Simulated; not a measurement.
# Au7Sn2Rb4, a composed functional: a self-consistent calculation at fixed positions

Program: an electronic-structure code (development build), plane waves with its own PAW datasets. The cell is a known structure type with other elements put in, at an estimated volume. It was generated, and needn't be a real material.

## Input

Lengths are in Å, energies in eV and positions fractional. Keys for the starting density, mixing and convergence are left out.

```yaml
crystal:
  lattice:
    - [6.696051, 0.0, 0.0]
    - [-3.348026, 5.798952, 0.0]
    - [-3.348026, 1.932981, 9.533684]
  atoms:
    - { symbol: Au, position: [0.78747, 0.21253, 0.77031] }
    - { symbol: Au, position: [0.78747, 0.80463, 0.77031] }
    - { symbol: Au, position: [0.19537, 0.21253, 0.77031] }
    - { symbol: Au, position: [0.21253, 0.78747, 0.22969] }
    - { symbol: Au, position: [0.80463, 0.78747, 0.22969] }
    - { symbol: Au, position: [0.21253, 0.19537, 0.22969] }
    - { symbol: Au, position: [0.0, 0.0, 0.0] }
    - { symbol: Sn, position: [0.45008, 0.54992, 0.35024] }
    - { symbol: Sn, position: [0.54992, 0.45008, 0.64976] }
    - { symbol: Rb, position: [0.18684, 0.81316, 0.56052] }
    - { symbol: Rb, position: [0.81316, 0.18684, 0.43948] }
    - { symbol: Rb, position: [0.31482, 0.68518, 0.94446] }
    - { symbol: Rb, position: [0.68518, 0.31482, 0.05554] }
kpoints:
  mp_grid: { grid: [3, 3, 2], shift: [0.0, 0.0, 0.5] }
magnetization:
  spin_polarized: false
scf:
  occupations: { method: fermi_dirac, width: 0.0211 }
  lower_state_search: "off"
hamiltonian:
  pseudopotentials: { kind: paw }
  xc: { exchange: r2scan, correlation: pbe }
basis:
  ecutwfc: 500
```

## Result

- Free energy: -117322.9765 eV per cell, -9024.8443 eV per atom (its zero depends on the PAW datasets)
- Energy extrapolated to zero smearing: -117322.9735 eV per cell
- Valence electrons: 197
- k-points at the start of the run: 6
- Spin: not polarised

Electrons near each atom are the smooth valence density's integral over a sphere (radii in Å: Au 1.40, Sn 1.40, Rb 1.40). The spheres may overlap, only waves up to 11 Å⁻¹ are summed, and the values aren't ionic charges.

| Atom | Electrons |
|---|---|
| Au 1 | 17.97 |
| Au 2 | 17.97 |
| Au 3 | 17.97 |
| Au 4 | 17.97 |
| Au 5 | 17.97 |
| Au 6 | 17.97 |
| Au 7 | 18.00 |
| Sn 8 | 12.46 |
| Sn 9 | 12.46 |
| Rb 10 | 7.47 |
| Rb 11 | 7.47 |
| Rb 12 | 7.48 |
| Rb 13 | 7.48 |

Long-wave Fourier components of the smooth valence density, as its integral over the cell times exp(-iG·r), in electrons:

| h k l | d, Å | Re | Im |
|---|---|---|---|
| 0 0 1 | 9.534 | 16.6 | 0.00 |
| 0 1 0 | 5.683 | 20.4 | 0.00 |
| 1 -1 -1 | 5.683 | 20.4 | 0.00 |
| 1 0 0 | 5.683 | 20.4 | 0.00 |
| 1 -1 0 | 5.374 | 52.0 | 0.00 |
| 0 1 1 | 5.374 | 51.9 | 0.00 |
| 1 0 -1 | 5.374 | 51.9 | 0.00 |
| 0 0 2 | 4.767 | -63.0 | 0.00 |
| 0 1 -1 | 4.504 | -6.28 | 0.00 |
| 1 -1 -2 | 4.504 | -6.30 | 0.00 |
| 1 0 1 | 4.504 | -6.28 | 0.00 |
| 0 1 2 | 4.072 | -0.46 | 0.00 |
| 1 0 -2 | 4.072 | -0.46 | 0.00 |
| 1 -1 1 | 4.072 | -0.46 | 0.00 |

This state isn't known to be the ground state.
